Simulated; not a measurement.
# Se4I4As4Te, a composed functional: a self-consistent calculation at fixed positions

Program: an electronic-structure code (development build), plane waves with its own PAW datasets. The cell is a crystal's, with a point defect. It was generated, and needn't be a real material.

## Input

Lengths are in Å, energies in eV and positions fractional. Keys for the starting density, mixing and convergence are left out.

```yaml
crystal:
  lattice:
    - [9.695776, 0.234186, -0.065689]
    - [0.110986, 4.392744, -0.184054]
    - [-0.796169, -0.445988, 9.707642]
  atoms:
    - { symbol: Se, position: [0.113149, 0.055104, 0.193622] }
    - { symbol: Se, position: [0.395107, 0.5046, 0.320984] }
    - { symbol: Se, position: [0.920012, 0.95342, 0.819752] }
    - { symbol: Se, position: [0.596241, 0.445018, 0.687691] }
    - { symbol: I, position: [0.275574, 0.456286, 0.913428] }
    - { symbol: I, position: [0.208465, 0.99145, 0.569854] }
    - { symbol: I, position: [0.723299, 0.499591, 0.070216] }
    - { symbol: I, position: [0.76082, 0.003345, 0.419438] }
    - { symbol: As, position: [0.333666, 0.158468, 0.158797] }
    - { symbol: As, position: [0.150211, 0.621427, 0.354333] }
    - { symbol: As, position: [0.61809, 0.872584, 0.858794] }
    - { symbol: As, position: [0.851725, 0.343963, 0.616447] }
    - { symbol: Te, position: [0.910498, 0.41907, 0.284461] }
kpoints:
  mp_grid: { grid: [2, 4, 2], shift: [0.5, 0.0, 0.5] }
magnetization:
  spin_polarized: false
scf:
  occupations: { method: methfessel_paxton, width: 0.1748 }
  lower_state_search: "off"
hamiltonian:
  pseudopotentials: { kind: paw }
  xc: { exchange: { pbe: 0.74, slater: 0.26 }, correlation: pbesol }
total_charge: -2
basis:
  ecutwfc: 420
```

## Result

- Free energy: -77879.6613 eV per cell, -5990.7432 eV per atom (its zero depends on the PAW datasets)
- Energy extrapolated to zero smearing: -77879.6607 eV per cell
- Valence electrons: 210
- k-points at the start of the run: 8
- Spin: not polarised

Electrons near each atom are the smooth valence density's integral over a sphere (radii in Å: Se 1.40, I 1.40, As 1.40, Te 1.40). The spheres may overlap, only waves up to 11 Å⁻¹ are summed, and the values aren't ionic charges.

| Atom | Electrons |
|---|---|
| Se 1 | 15.22 |
| Se 2 | 15.25 |
| Se 3 | 14.76 |
| Se 4 | 14.95 |
| I 5 | 15.08 |
| I 6 | 15.15 |
| I 7 | 15.17 |
| I 8 | 15.25 |
| As 9 | 14.33 |
| As 10 | 14.17 |
| As 11 | 13.79 |
| As 12 | 13.87 |
| Te 13 | 14.36 |

Long-wave Fourier components of the smooth valence density, as its integral over the cell times exp(-iG·r), in electrons:

| h k l | d, Å | Re | Im |
|---|---|---|---|
| 0 0 1 | 9.676 | -6.67 | -16.9 |
| 1 0 0 | 9.651 | 12.2 | 2.37 |
| 1 0 -1 | 7.145 | 15.9 | 10.7 |
| 1 0 1 | 6.559 | -42.4 | -15.4 |
| 0 0 2 | 4.838 | -27.2 | 11.1 |
| 2 0 0 | 4.826 | -40.5 | 3.35 |
| 1 0 -2 | 4.481 | -7.20 | 2.72 |
| 2 0 -1 | 4.474 | -10.9 | -10.0 |
| 0 1 0 | 4.377 | -11.2 | -16.8 |
| 1 0 2 | 4.184 | -5.73 | 4.25 |
| 2 0 1 | 4.178 | 13.4 | 5.09 |
| 0 1 -1 | 4.122 | 5.59 | -10.2 |
| 1 1 0 | 4.050 | 19.8 | -7.98 |
| 1 -1 0 | 3.924 | 21.9 | -1.55 |

This state isn't known to be the ground state.
